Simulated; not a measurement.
# Si2NdCo2, PBE +U: a self-consistent calculation at fixed positions

Program: an electronic-structure code (development build), plane waves with its own PAW datasets. The cell is a known structure type with other elements put in, at an estimated volume. It was generated, and needn't be a real material.

## Input

Lengths are in Å, energies in eV and positions fractional. Keys for the starting density, mixing and convergence are left out.

```yaml
crystal:
  lattice:
    - [0.0, 3.90757839, 0.0]
    - [3.90757839, 0.0, 0.0]
    - [1.9537892, 1.9537892, -5.32247535]
  atoms:
    - { symbol: Si, position: [0.3861, 0.3861, 0.2278] }
    - { symbol: Si, position: [0.6139, 0.6139, 0.7722] }
    - { symbol: Nd, position: [0.0, 0.0, 0.0], spin: 3.0 }
    - { symbol: Co, position: [0.75, 0.25, 0.5], spin: -3.0 }
    - { symbol: Co, position: [0.25, 0.75, 0.5], spin: 3.0 }
kpoints:
  mp_grid: { grid: [5, 5, 4], shift: [0.5, 0.5, 0.5] }
magnetization:
  spin_polarized: true
scf:
  occupations: { method: gaussian, width: 0.0103 }
hamiltonian:
  pseudopotentials: { kind: paw }
  xc: pbe
  hubbard:
    projectors: all-electron-ortho-atomic
    sites:
      - { species: Co, l: d, u_eff: 2.67 }
      - { species: Nd, l: f, u_eff: 5.04 }
basis:
  ecutwfc: 420
```

## Result

- Free energy: -18853.5562 eV per cell, -3770.7112 eV per atom (its zero depends on the PAW datasets)
- Energy extrapolated to zero smearing: -18853.5562 eV per cell
- Valence electrons: 56
- k-points at the start of the run: 50 (the crystal's symmetry wasn't imposed)
- Spin: collinear
- Total spin moment of the cell: about 3.1 μB

Electrons near each atom are the smooth valence density's integral over a sphere (radii in Å: Si 1.40, Nd 1.40, Co 1.39). The spheres may overlap, only waves up to 11 Å⁻¹ are summed, and the values aren't ionic charges. The spin moments are the program's own, from other spheres that don't overlap.

| Atom | Electrons | Spin moment, μB |
|---|---|---|
| Si 1 | 3.65 | -0.01 |
| Si 2 | 3.65 | -0.01 |
| Nd 3 | 11.53 | 3.00 |
| Co 4 | 16.70 | -1.57 |
| Co 5 | 16.70 | 1.57 |

Long-wave Fourier components of the smooth valence density, as its integral over the cell times exp(-iG·r), in electrons:

| h k l | d, Å | Re | Im |
|---|---|---|---|
| 0 0 1 | 5.322 | -19.2 | 0.00 |
| 0 1 1 | 3.668 | 5.54 | 0.00 |
| 1 0 1 | 3.668 | 5.55 | 0.00 |
| 0 1 0 | 3.668 | 5.54 | 0.00 |
| 1 0 0 | 3.668 | 5.54 | 0.00 |
| 1 1 1 | 2.763 | -16.7 | 0.00 |
| 1 -1 0 | 2.763 | -16.7 | 0.00 |
| 0 0 2 | 2.661 | 27.5 | 0.00 |
| 0 1 2 | 2.627 | 6.10 | 0.00 |
| 1 0 2 | 2.627 | 6.10 | 0.00 |
| 0 1 -1 | 2.627 | 6.10 | 0.00 |
| 1 0 -1 | 2.627 | 6.10 | 0.00 |
| 1 1 2 | 2.452 | 27.2 | 0.00 |
| 1 -1 1 | 2.452 | 27.2 | 0.00 |

This state isn't known to be the ground state. An open f shell has many self-consistent states, and a run often ends in a higher one.
